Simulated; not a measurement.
# Ga4Sc2, PBE: a self-consistent calculation at fixed positions

Program: an electronic-structure code (development build), plane waves with its own PAW datasets. The cell is strained, with displaced atoms. It was generated, and needn't be a real material.

## Input

Lengths are in Å, energies in eV and positions fractional. Keys for the starting density, mixing and convergence are left out.

```yaml
crystal:
  lattice:
    - [-2.069941, 3.315481, 3.997039]
    - [4.0945, -0.004933, -0.019618]
    - [2.06206, 3.261948, -3.956422]
  atoms:
    - { symbol: Ga, position: [0.18527, 0.147299, 0.884892] }
    - { symbol: Ga, position: [0.617824, 0.139444, 0.303273] }
    - { symbol: Ga, position: [0.805124, 0.830989, 0.11532] }
    - { symbol: Ga, position: [0.381599, 0.831901, 0.70765] }
    - { symbol: Sc, position: [0.785323, 0.536368, 0.691251] }
    - { symbol: Sc, position: [0.178578, 0.443585, 0.319015] }
kpoints:
  mp_grid: { grid: [4, 5, 4], shift: [0.0, 0.0, 0.0] }
magnetization:
  spin_polarized: false
scf:
  occupations: { method: fermi_dirac }
  lower_state_search: "off"
hamiltonian:
  pseudopotentials: { kind: paw }
  xc: pbe
basis:
  ecutwfc: 420
```

## Result

- Free energy: -19407.0149 eV per cell, -3234.5025 eV per atom (its zero depends on the PAW datasets)
- Energy extrapolated to zero smearing: -19406.9642 eV per cell
- Valence electrons: 74
- k-points at the start of the run: 42
- Spin: not polarised

Electrons near each atom are the smooth valence density's integral over a sphere (radii in Å: Ga 1.40, Sc 1.40). The spheres may overlap, only waves up to 11 Å⁻¹ are summed, and the values aren't ionic charges.

| Atom | Electrons |
|---|---|
| Ga 1 | 12.23 |
| Ga 2 | 12.21 |
| Ga 3 | 12.26 |
| Ga 4 | 12.22 |
| Sc 5 | 9.52 |
| Sc 6 | 9.52 |

Long-wave Fourier components of the smooth valence density, as its integral over the cell times exp(-iG·r), in electrons:

| h k l | d, Å | Re | Im |
|---|---|---|---|
| 1 0 0 | 5.094 | -2.52 | 0.89 |
| 0 0 1 | 5.033 | 3.29 | 0.44 |
| 1 0 -1 | 3.967 | -4.60 | 1.14 |
| 1 -1 -1 | 3.652 | 8.92 | -2.11 |
| 0 1 0 | 3.624 | 8.26 | 0.89 |
| 1 -1 0 | 3.479 | -0.47 | 0.93 |
| 0 1 1 | 3.472 | 1.76 | 0.29 |
| 1 0 1 | 3.288 | 20.0 | -1.15 |
| 2 -1 -1 | 2.635 | -12.9 | -1.68 |
| 1 -1 -2 | 2.615 | 18.4 | 0.79 |
| 1 1 0 | 2.611 | -13.8 | -1.89 |
| 0 1 -1 | 2.597 | 14.8 | 1.78 |
| 2 0 0 | 2.547 | -18.8 | -2.61 |
| 0 0 2 | 2.517 | -18.8 | 1.39 |

This state isn't known to be the ground state.
